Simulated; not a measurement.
# F2Al2S4, revPBE: a self-consistent calculation at fixed positions

Program: an electronic-structure code (development build), plane waves with its own PAW datasets. The cell is a known structure type with other elements put in, at an estimated volume. It was generated, and needn't be a real material.

## Input

Lengths are in Å, energies in eV and positions fractional. Keys for the starting density, mixing and convergence are left out.

```yaml
crystal:
  lattice:
    - [0.0, 5.313151, 0.0]
    - [5.313151, 0.0, 0.0]
    - [2.656576, 2.656576, -5.201979]
  atoms:
    - { symbol: F, position: [0.0, 0.0, 0.0] }
    - { symbol: F, position: [0.75, 0.25, 0.5] }
    - { symbol: Al, position: [0.5, 0.5, 0.0] }
    - { symbol: Al, position: [0.25, 0.75, 0.5] }
    - { symbol: S, position: [0.375, 0.393, 0.75] }
    - { symbol: S, position: [0.607, 0.125, 0.25] }
    - { symbol: S, position: [0.875, 0.857, 0.75] }
    - { symbol: S, position: [0.143, 0.625, 0.25] }
kpoints:
  mp_grid: { grid: [4, 4, 4], shift: [0.0, 0.0, 0.5] }
magnetization:
  spin_polarized: false
scf:
  occupations: { method: methfessel_paxton, width: 0.0997 }
  lower_state_search: "off"
hamiltonian:
  pseudopotentials: { kind: paw }
  xc: revpbe
basis:
  ecutwfc: 420
```

## Result

- Free energy: -6314.2542 eV per cell, -789.2818 eV per atom (its zero depends on the PAW datasets)
- Energy extrapolated to zero smearing: -6314.2543 eV per cell
- Valence electrons: 44
- k-points at the start of the run: 11
- Spin: not polarised

Electrons near each atom are the smooth valence density's integral over a sphere (radii in Å: F 0.96, Al 1.40, S 1.32). The spheres may overlap, only waves up to 11 Å⁻¹ are summed, and the values aren't ionic charges.

| Atom | Electrons |
|---|---|
| F 1 | 6.55 |
| F 2 | 6.55 |
| Al 3 | 2.63 |
| Al 4 | 2.63 |
| S 5 | 5.29 |
| S 6 | 5.29 |
| S 7 | 5.29 |
| S 8 | 5.29 |

Long-wave Fourier components of the smooth valence density, as its integral over the cell times exp(-iG·r), in electrons:

| h k l | d, Å | Re | Im |
|---|---|---|---|
| 0 1 0 | 4.732 | 4.18 | -4.18 |
| 1 0 0 | 4.732 | 4.18 | 4.18 |
| 0 1 1 | 4.732 | 4.18 | 4.18 |
| 1 0 1 | 4.732 | 4.18 | -4.18 |
| 1 1 0 | 3.046 | 11.9 | 10.6 |
| 1 1 2 | 3.046 | 11.9 | -10.6 |
| 1 -1 1 | 3.046 | 11.9 | 10.6 |
| 1 -1 -1 | 3.046 | 11.9 | -10.6 |
| 0 1 2 | 2.904 | 5.35 | -5.35 |
| 0 1 -1 | 2.904 | 5.35 | 5.35 |
| 1 0 2 | 2.904 | 5.35 | 5.35 |
| 1 0 -1 | 2.904 | 5.35 | -5.35 |
| 0 2 1 | 2.657 | 2.67 | 0.00 |
| 2 0 1 | 2.657 | 2.67 | 0.00 |

This state isn't known to be the ground state.
